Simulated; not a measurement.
# Pd3LuB, PBE: a self-consistent calculation at fixed positions

Program: an electronic-structure code (development build), plane waves with its own PAW datasets. The cell matches entry 1511229 of the Crystallography Open Database, at 0.982 times its volume per atom.

## Input

Lengths are in Å, energies in eV and positions fractional. Keys for the starting density, mixing and convergence are left out.

```yaml
crystal:
  lattice:
    - [4.065476, 0.0, 0.0]
    - [0.0, 4.065476, 0.0]
    - [0.0, 0.0, 4.065476]
  atoms:
    - { symbol: Pd, position: [0.0, 0.5, 0.5] }
    - { symbol: Pd, position: [0.5, 0.0, 0.5] }
    - { symbol: Pd, position: [0.5, 0.5, 0.0] }
    - { symbol: Lu, position: [0.0, 0.0, 0.0] }
    - { symbol: B, position: [0.5, 0.5, 0.5] }
kpoints:
  mp_grid: { grid: [5, 5, 5], shift: [0.0, 0.0, 0.0] }
magnetization:
  spin_polarized: false
scf:
  occupations: { method: fermi_dirac }
  lower_state_search: "off"
hamiltonian:
  pseudopotentials: { kind: paw }
  xc: pbe
basis:
  ecutwfc: 420
```

## Result

- Free energy: -35808.9692 eV per cell, -7161.7938 eV per atom (its zero depends on the PAW datasets)
- Energy extrapolated to zero smearing: -35808.9212 eV per cell
- Valence electrons: 82
- k-points at the start of the run: 10
- Spin: not polarised

Electrons near each atom are the smooth valence density's integral over a sphere (radii in Å: Pd 1.40, Lu 1.40, B 1.15). The spheres may overlap, only waves up to 11 Å⁻¹ are summed, and the values aren't ionic charges.

| Atom | Electrons |
|---|---|
| Pd 1 | 17.82 |
| Pd 2 | 17.82 |
| Pd 3 | 17.82 |
| Lu 4 | 23.06 |
| B 5 | 3.67 |

Long-wave Fourier components of the smooth valence density, as its integral over the cell times exp(-iG·r), in electrons:

| h k l | d, Å | Re | Im |
|---|---|---|---|
| 0 0 1 | 4.066 | 3.88 | 0.00 |
| 0 1 0 | 4.066 | 3.88 | 0.00 |
| 1 0 0 | 4.066 | 3.88 | 0.00 |
| 0 1 1 | 2.875 | 6.75 | 0.00 |
| 0 1 -1 | 2.875 | 6.75 | 0.00 |
| 1 0 1 | 2.875 | 6.75 | 0.00 |
| 1 0 -1 | 2.875 | 6.75 | 0.00 |
| 1 1 0 | 2.875 | 6.75 | 0.00 |
| 1 -1 0 | 2.875 | 6.75 | 0.00 |
| 1 1 1 | 2.347 | 41.1 | 0.00 |
| 1 1 -1 | 2.347 | 41.1 | 0.00 |
| 1 -1 1 | 2.347 | 41.1 | 0.00 |
| 1 -1 -1 | 2.347 | 41.1 | 0.00 |
| 0 0 2 | 2.033 | 35.9 | 0.00 |

This state isn't known to be the ground state.
